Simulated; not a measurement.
# Ru2As2, r2SCAN +U: a self-consistent calculation at fixed positions

Program: an electronic-structure code (development build), plane waves with its own PAW datasets. The cell is a known structure type with other elements put in, at an estimated volume. It was generated, and needn't be a real material.

## Input

Lengths are in Å, energies in eV and positions fractional. Keys for the starting density, mixing and convergence are left out.

```yaml
crystal:
  lattice:
    - [5.27825764, 2.63912882, 2.63912882]
    - [2.63912882, 5.27825764, 2.63912882]
    - [2.63912882, 2.63912882, 5.27825764]
  atoms:
    - { symbol: Ru, position: [0.0, 0.0, 0.0], spin: 5.0 }
    - { symbol: Ru, position: [0.5, 0.5, 0.5], spin: 5.0 }
    - { symbol: As, position: [0.25, 0.25, 0.25] }
    - { symbol: As, position: [0.75, 0.75, 0.75] }
kpoints:
  mp_grid: { grid: [6, 6, 6], shift: [0.0, 0.0, 0.0] }
magnetization:
  spin_polarized: true
scf:
  occupations: { method: fermi_dirac, width: 0.0646 }
hamiltonian:
  pseudopotentials: { kind: paw }
  xc: r2scan
  hubbard:
    projectors: all-electron-ortho-atomic
    sites: [{ species: Ru, l: d, u_eff: 3.52 }]
basis:
  ecutwfc: 500
```

## Result

- Free energy: -21503.9552 eV per cell, -5375.9888 eV per atom (its zero depends on the PAW datasets)
- Energy extrapolated to zero smearing: -21503.9439 eV per cell
- Valence electrons: 62
- k-points at the start of the run: 112 (the crystal's symmetry wasn't imposed)
- Spin: collinear
- Total spin moment of the cell: about 4.0 μB

Electrons near each atom are the smooth valence density's integral over a sphere (radii in Å: Ru 1.40, As 1.40). The spheres may overlap, only waves up to 11 Å⁻¹ are summed, and the values aren't ionic charges. The spin moments are the program's own, from other spheres that don't overlap.

| Atom | Electrons | Spin moment, μB |
|---|---|---|
| Ru 1 | 14.90 | 2.17 |
| Ru 2 | 14.98 | 1.68 |
| As 3 | 14.23 | -0.13 |
| As 4 | 14.23 | -0.13 |

Long-wave Fourier components of the smooth valence density, as its integral over the cell times exp(-iG·r), in electrons:

| h k l | d, Å | Re | Im |
|---|---|---|---|
| 1 1 1 | 6.095 | -0.08 | 0.00 |
| 0 0 1 | 3.183 | 0.03 | 0.00 |
| 0 1 0 | 3.183 | 0.03 | 0.00 |
| 1 0 0 | 3.183 | 0.03 | 0.00 |
| 0 1 1 | 3.047 | -0.73 | 0.00 |
| 1 0 1 | 3.047 | -0.73 | 0.00 |
| 1 1 0 | 3.047 | -0.73 | 0.00 |
| 2 2 2 | 3.047 | -0.75 | 0.00 |
| 1 1 2 | 2.639 | 35.2 | 0.00 |
| 1 2 1 | 2.639 | 35.2 | 0.00 |
| 2 1 1 | 2.639 | 35.2 | 0.00 |
| 1 2 2 | 2.422 | -0.15 | 0.00 |
| 2 1 2 | 2.422 | -0.15 | 0.00 |
| 2 2 1 | 2.422 | -0.15 | 0.00 |

This state isn't known to be the ground state.
